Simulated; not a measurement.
# Ba2CoO6W, PBE +U: a self-consistent calculation at fixed positions

Program: an electronic-structure code (development build), plane waves with its own PAW datasets. The cell is strained, with displaced atoms. It was generated, and needn't be a real material.

## Input

Lengths are in Å, energies in eV and positions fractional. Keys for the starting density, mixing and convergence are left out.

```yaml
crystal:
  lattice:
    - [0.035992, 4.211044, 4.262355]
    - [4.17126, 0.059268, 4.239078]
    - [4.184391, 4.200899, 0.046137]
  atoms:
    - { symbol: Ba, position: [0.268085, 0.240869, 0.247669] }
    - { symbol: Ba, position: [0.709609, 0.755123, 0.789097] }
    - { symbol: Co, position: [0.008737, 0.031589, 0.022467] }
    - { symbol: O, position: [0.723554, 0.234583, 0.314862] }
    - { symbol: O, position: [0.235131, 0.761291, 0.249253] }
    - { symbol: O, position: [0.256211, 0.719602, 0.789722] }
    - { symbol: O, position: [0.719856, 0.267572, 0.746993] }
    - { symbol: O, position: [0.299453, 0.230712, 0.73046] }
    - { symbol: O, position: [0.708286, 0.770167, 0.264627] }
    - { symbol: W, position: [0.50228, 0.533308, 0.478492] }
kpoints:
  mp_grid: { grid: [4, 4, 4], shift: [0.5, 0.5, 0.5] }
magnetization:
  spin_polarized: true
scf:
  occupations: { method: methfessel_paxton, width: 0.0125 }
hamiltonian:
  pseudopotentials: { kind: paw }
  xc: pbe
  hubbard:
    projectors: all-electron-ortho-atomic
    sites: [{ species: Co, l: d, u_eff: 2.56 }]
basis:
  ecutwfc: 420
```

## Result

- Free energy: -30820.1406 eV per cell, -3082.0141 eV per atom (its zero depends on the PAW datasets)
- Energy extrapolated to zero smearing: -30820.1406 eV per cell
- Valence electrons: 87
- k-points at the start of the run: 32
- Spin: collinear
- Total spin moment of the cell: about 3.0 μB

Electrons near each atom are the smooth valence density's integral over a sphere (radii in Å: Ba 1.40, Co 1.39, O 0.95, W 1.40). The spheres may overlap, only waves up to 11 Å⁻¹ are summed, and the values aren't ionic charges. The spin moments are the program's own, from other spheres that don't overlap.

| Atom | Electrons | Spin moment, μB |
|---|---|---|
| Ba 1 | 7.38 | 0.00 |
| Ba 2 | 7.38 | 0.00 |
| Co 3 | 16.34 | 2.44 |
| O 4 | 5.68 | 0.04 |
| O 5 | 5.67 | 0.05 |
| O 6 | 5.60 | 0.02 |
| O 7 | 5.62 | 0.03 |
| O 8 | 5.64 | 0.07 |
| O 9 | 5.70 | 0.02 |
| W 10 | 12.77 | 0.02 |

Eigenvalues of the Hubbard occupation matrices (spin up; spin down):

- Co 3 3d: 0.99 0.99 0.99 0.99 1.00; 0.07 0.13 0.15 0.98 0.98

Long-wave Fourier components of the smooth valence density, as its integral over the cell times exp(-iG·r), in electrons:

| h k l | d, Å | Re | Im |
|---|---|---|---|
| 1 1 1 | 4.890 | 2.15 | -4.76 |
| 1 0 0 | 4.834 | -2.66 | -0.99 |
| 0 0 1 | 4.819 | 3.92 | -3.17 |
| 0 1 0 | 4.798 | 5.53 | -0.92 |
| 1 1 0 | 4.227 | 22.5 | -3.60 |
| 1 0 1 | 4.176 | 22.4 | -5.58 |
| 0 1 1 | 4.160 | 22.4 | -3.05 |
| 2 1 1 | 2.995 | 16.6 | -7.95 |
| 1 2 1 | 2.973 | 14.7 | -9.49 |
| 1 1 2 | 2.964 | 16.2 | -3.75 |
| 1 0 -1 | 2.957 | 17.9 | -0.71 |
| 0 1 -1 | 2.946 | 15.5 | 2.91 |
| 1 -1 0 | 2.930 | 16.1 | 1.93 |
| 2 2 1 | 2.561 | 4.31 | -5.19 |

This state isn't known to be the ground state.
